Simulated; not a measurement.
# Ir2CB2Ce, r2SCAN +U with spin-orbit coupling: a self-consistent calculation at fixed positions

Program: an electronic-structure code (development build), plane waves with its own PAW datasets. The cell is strained, with displaced atoms. It was generated, and needn't be a real material.

## Input

Lengths are in Å, energies in eV and positions fractional. Keys for the starting density, mixing and convergence are left out.

```yaml
crystal:
  lattice:
    - [-0.013812, 3.964368, -0.007603]
    - [3.953192, -0.013812, -0.030444]
    - [2.010649, 1.985507, -5.357021]
  atoms:
    - { symbol: Ir, position: [0.755082, 0.254741, 0.491479] }
    - { symbol: Ir, position: [0.251214, 0.758213, 0.498619] }
    - { symbol: C, position: [0.003202, 0.003525, 0.996395] }
    - { symbol: B, position: [0.145192, 0.149609, 0.715399] }
    - { symbol: B, position: [0.851323, 0.857757, 0.28474] }
    - { symbol: Ce, position: [0.501093, 0.510604, 0.998818] }
kpoints:
  mp_grid: { grid: [5, 5, 4], shift: [0.0, 0.5, 0.0] }
magnetization:
  noncollinear: true
  spin_orbit: true
scf:
  occupations: { method: gaussian, width: 0.0107 }
hamiltonian:
  pseudopotentials: { kind: paw_fr }
  xc: r2scan
  hubbard:
    projectors: all-electron-ortho-atomic
    sites: [{ species: Ir, l: d, u_eff: 4.52 }]
basis:
  ecutwfc: 500
```

## Result

- Free energy: -30984.0110 eV per cell, -5164.0018 eV per atom (its zero depends on the PAW datasets)
- Energy extrapolated to zero smearing: -30984.0108 eV per cell
- Valence electrons: 56
- k-points at the start of the run: 51
- Spin: spinor wavefunctions, with every site's spin moment under 0.01 μB

Electrons near each atom are the smooth valence density's integral over a sphere (radii in Å: Ir 1.40, C 1.06, B 1.15, Ce 1.40). The spheres may overlap, only waves up to 11 Å⁻¹ are summed, and the values aren't ionic charges.

| Atom | Electrons |
|---|---|
| Ir 1 | 16.24 |
| Ir 2 | 16.24 |
| C 3 | 4.12 |
| B 4 | 3.22 |
| B 5 | 3.21 |
| Ce 6 | 9.17 |

Eigenvalues of the Hubbard occupation matrices (spin and orbital together):

- Ir 1 5d: 0.68 0.68 0.80 0.80 0.80 0.80 0.86 0.86 0.88 0.88
- Ir 2 5d: 0.68 0.68 0.80 0.80 0.80 0.80 0.86 0.86 0.88 0.88

Long-wave Fourier components of the smooth valence density, as its integral over the cell times exp(-iG·r), in electrons:

| h k l | d, Å | Re | Im |
|---|---|---|---|
| 0 0 1 | 5.338 | -17.7 | -0.75 |
| 0 1 1 | 3.725 | -1.75 | 0.33 |
| 1 0 1 | 3.721 | -0.69 | 0.03 |
| 1 0 0 | 3.712 | -0.80 | 0.00 |
| 0 1 0 | 3.688 | -0.79 | 0.28 |
| 1 -1 0 | 2.809 | -10.1 | -0.06 |
| 1 1 1 | 2.789 | -10.1 | 0.21 |
| 0 0 2 | 2.669 | 21.2 | 1.26 |
| 0 1 2 | 2.665 | -2.33 | 0.31 |
| 1 0 2 | 2.653 | -3.85 | -0.01 |
| 1 0 -1 | 2.643 | -3.89 | -0.04 |
| 0 1 -1 | 2.625 | -3.01 | 0.18 |
| 1 -1 -1 | 2.494 | 20.8 | -0.07 |
| 1 1 2 | 2.486 | 20.8 | -0.14 |

A later search on this cell and these settings reached a lower state, so the state above isn't the ground state. An open f shell has many self-consistent states, and a run often ends in a higher one.
